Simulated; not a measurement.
# Ni12V4, LDA: a self-consistent calculation at fixed positions

Program: an electronic-structure code (development build), plane waves with its own PAW datasets. The cell is a slab in vacuum. It was generated, and needn't be a real material.

## Input

Lengths are in Å, energies in eV and positions fractional. Keys for the starting density, mixing and convergence are left out.

```yaml
crystal:
  lattice:
    - [4.280391, 0.0, 0.0]
    - [0.076655, -4.643171, 0.0]
    - [0.0, 0.0, 23.11495779]
  atoms:
    - { symbol: Ni, position: [0.175499, 0.260991, 0.37288087] }
    - { symbol: Ni, position: [0.497946, 0.784845, 0.45256176] }
    - { symbol: Ni, position: [0.781329, 0.281084, 0.54769033] }
    - { symbol: Ni, position: [0.091206, 0.794359, 0.6262286] }
    - { symbol: V, position: [0.165334, 0.748311, 0.37861369] }
    - { symbol: V, position: [0.487801, 0.254491, 0.46110899] }
    - { symbol: V, position: [0.780862, 0.777894, 0.54926932] }
    - { symbol: V, position: [0.077896, 0.295972, 0.63227274] }
    - { symbol: Ni, position: [0.694089, 0.511789, 0.37316126] }
    - { symbol: Ni, position: [0.985569, 0.055852, 0.45244526] }
    - { symbol: Ni, position: [0.268311, 0.53517, 0.5450635] }
    - { symbol: Ni, position: [0.587279, 0.023328, 0.62687429] }
    - { symbol: Ni, position: [0.648855, 0.023876, 0.36772726] }
    - { symbol: Ni, position: [0.949078, 0.507195, 0.45250384] }
    - { symbol: Ni, position: [0.29553, 0.0564, 0.54550514] }
    - { symbol: Ni, position: [0.599077, 0.554579, 0.63069573] }
kpoints:
  mp_grid: { grid: [4, 4, 1], shift: [0.5, 0.0, 0.0] }
magnetization:
  spin_polarized: false
scf:
  occupations: { method: fermi_dirac, width: 0.0243 }
  lower_state_search: "off"
hamiltonian:
  pseudopotentials: { kind: paw }
  xc: lda
efield:
  axis: 3
  dipole_correction: true
basis:
  ecutwfc: 420
```

## Result

- Free energy: -80717.5096 eV per cell, -5044.8443 eV per atom (its zero depends on the PAW datasets)
- Energy extrapolated to zero smearing: -80717.4991 eV per cell
- Valence electrons: 268
- k-points at the start of the run: 8
- Spin: not polarised

Electrons near each atom are the smooth valence density's integral over a sphere (radii in Å: Ni 1.38, V 1.40). The spheres may overlap, only waves up to 11 Å⁻¹ are summed, and the values aren't ionic charges.

| Atom | Electrons |
|---|---|
| Ni 1 | 18.24 |
| Ni 2 | 18.44 |
| Ni 3 | 18.52 |
| Ni 4 | 18.29 |
| V 5 | 12.80 |
| V 6 | 13.05 |
| V 7 | 13.01 |
| V 8 | 12.56 |
| Ni 9 | 18.27 |
| Ni 10 | 18.60 |
| Ni 11 | 18.37 |
| Ni 12 | 18.30 |
| Ni 13 | 18.05 |
| Ni 14 | 18.73 |
| Ni 15 | 18.50 |
| Ni 16 | 18.21 |

Long-wave Fourier components of the smooth valence density, as the integral over the cell of the density times exp(-iG·r), in electrons:

| h k l | d, Å | Re | Im |
|---|---|---|---|
| 0 0 1 | 23.115 | -220 | 0.78 |
| 0 0 2 | 11.557 | 104 | -0.61 |
| 0 0 3 | 7.705 | 13.0 | -0.47 |
| 0 0 4 | 5.779 | -72.9 | 1.45 |
| 0 1 0 | 4.643 | 1.16 | -5.26 |
| 0 0 5 | 4.623 | 60.3 | -1.30 |
| 0 1 1 | 4.552 | -8.98 | 5.81 |
| 0 1 -1 | 4.552 | 7.34 | 4.46 |
| 0 1 2 | 4.309 | 9.79 | -6.41 |
| 0 1 -2 | 4.309 | -9.73 | -3.64 |
| 1 0 0 | 4.280 | -2.97 | 8.69 |
| 1 0 1 | 4.208 | 4.26 | -8.17 |
| 1 0 -1 | 4.208 | -2.31 | -2.49 |
| 1 0 2 | 4.013 | -2.02 | 3.04 |

This state isn't known to be the ground state. Spin polarisation was switched off, and a magnetic state may lie much lower.
